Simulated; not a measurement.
# K8Ag4S16Nb4, a composed functional: a self-consistent calculation at fixed positions

Program: an electronic-structure code (development build), plane waves with its own PAW datasets. The cell is a slab in vacuum. It was generated, and needn't be a real material.

## Input

Lengths are in Å, energies in eV and positions fractional. Keys for the starting density, mixing and convergence are left out.

```yaml
crystal:
  lattice:
    - [6.294369, 0.0, 0.0]
    - [0.482016, -13.235686, 0.0]
    - [0.0, 0.0, 21.539591]
  atoms:
    - { symbol: K, position: [0.738742, 0.96784, 0.144879] }
    - { symbol: K, position: [0.23455, 0.709984, 0.404817] }
    - { symbol: K, position: [0.228294, 0.175266, 0.217347] }
    - { symbol: K, position: [0.754668, 0.915633, 0.476161] }
    - { symbol: K, position: [0.998696, 0.67826, 0.216699] }
    - { symbol: K, position: [0.503311, 0.415831, 0.479151] }
    - { symbol: K, position: [0.493703, 0.465629, 0.145358] }
    - { symbol: K, position: [0.001239, 0.212579, 0.408422] }
    - { symbol: Ag, position: [0.225202, 0.697389, 0.053642] }
    - { symbol: Ag, position: [0.75426, 0.437635, 0.307215] }
    - { symbol: Ag, position: [0.974152, 0.197403, 0.050758] }
    - { symbol: Ag, position: [0.502291, 0.938109, 0.314478] }
    - { symbol: S, position: [0.26155, 0.053558, 0.077155] }
    - { symbol: S, position: [0.78569, 0.797174, 0.334331] }
    - { symbol: S, position: [0.203523, 0.905425, 0.226775] }
    - { symbol: S, position: [0.708186, 0.647973, 0.486075] }
    - { symbol: S, position: [0.272508, 0.330248, 0.028579] }
    - { symbol: S, position: [0.760935, 0.085896, 0.28549] }
    - { symbol: S, position: [0.687562, 0.230502, 0.136988] }
    - { symbol: S, position: [0.198955, 0.970944, 0.396334] }
    - { symbol: S, position: [0.951659, 0.835426, 0.034398] }
    - { symbol: S, position: [0.463525, 0.58735, 0.287608] }
    - { symbol: S, position: [0.515753, 0.726149, 0.139031] }
    - { symbol: S, position: [0.040066, 0.47258, 0.390671] }
    - { symbol: S, position: [0.953293, 0.550949, 0.074606] }
    - { symbol: S, position: [0.449152, 0.306937, 0.334781] }
    - { symbol: S, position: [0.033112, 0.409114, 0.225709] }
    - { symbol: S, position: [0.536907, 0.155905, 0.481763] }
    - { symbol: Nb, position: [0.720531, 0.696899, 0.053129] }
    - { symbol: Nb, position: [0.252163, 0.439664, 0.309753] }
    - { symbol: Nb, position: [0.486357, 0.195198, 0.0558] }
    - { symbol: Nb, position: [0.982245, 0.942729, 0.313693] }
kpoints:
  mp_grid: { grid: [3, 2, 1], shift: [0.0, 0.5, 0.0] }
magnetization:
  spin_polarized: false
scf:
  occupations: { method: cold, width: 0.1315 }
  lower_state_search: "off"
hamiltonian:
  pseudopotentials: { kind: paw }
  xc:
    exchange: { pbe: { weight: 1.0, kappa: 0.695, mu: 0.2432 } }
    correlation: lyp
basis:
  ecutwfc: 420
```

## Result

- Free energy: -75539.7385 eV per cell, -2360.6168 eV per atom (its zero depends on the PAW datasets)
- Energy extrapolated to zero smearing: -75539.7102 eV per cell
- Valence electrons: 296
- k-points at the start of the run: 3
- Spin: not polarised

Electrons near each atom are the smooth valence density's integral over a sphere (radii in Å: K 1.40, Ag 1.40, S 1.32, Nb 1.40). The spheres may overlap, only waves up to 11 Å⁻¹ are summed, and the values aren't ionic charges.

| Atom | Electrons |
|---|---|
| K 1 | 7.80 |
| K 2 | 7.79 |
| K 3 | 7.80 |
| K 4 | 7.78 |
| K 5 | 7.80 |
| K 6 | 7.78 |
| K 7 | 7.80 |
| K 8 | 7.79 |
| Ag 9 | 17.97 |
| Ag 10 | 18.02 |
| Ag 11 | 17.94 |
| Ag 12 | 18.00 |
| S 13 | 5.23 |
| S 14 | 5.31 |
| S 15 | 5.29 |
| S 16 | 4.96 |
| S 17 | 5.30 |
| S 18 | 5.28 |
| S 19 | 5.40 |
| S 20 | 5.37 |
| S 21 | 5.25 |
| S 22 | 5.26 |
| S 23 | 5.32 |
| S 24 | 5.42 |
| S 25 | 5.21 |
| S 26 | 5.45 |
| S 27 | 5.39 |
| S 28 | 4.98 |
| Nb 29 | 11.26 |
| Nb 30 | 11.69 |
| Nb 31 | 11.42 |
| Nb 32 | 11.45 |

Long-wave Fourier components of the smooth valence density, as its integral over the cell times exp(-iG·r), in electrons:

| h k l | d, Å | Re | Im |
|---|---|---|---|
| 0 0 1 | 21.540 | 20.0 | -182 |
| 0 1 0 | 13.236 | -0.41 | -0.34 |
| 0 1 1 | 11.277 | -0.25 | 0.01 |
| 0 1 -1 | 11.277 | -0.59 | -0.95 |
| 0 0 2 | 10.770 | 9.56 | 2.02 |
| 0 1 2 | 8.354 | 1.29 | 0.76 |
| 0 1 -2 | 8.354 | 1.85 | -1.45 |
| 0 0 3 | 7.180 | 56.8 | -57.3 |
| 0 2 0 | 6.618 | -4.87 | 4.25 |
| 0 2 1 | 6.326 | -31.2 | -65.0 |
| 0 2 -1 | 6.326 | -70.1 | -22.7 |
| 0 1 3 | 6.311 | 1.87 | -2.97 |
| 0 1 -3 | 6.311 | -0.43 | 3.80 |
| 1 0 0 | 6.290 | 2.14 | 2.72 |

This state isn't known to be the ground state.
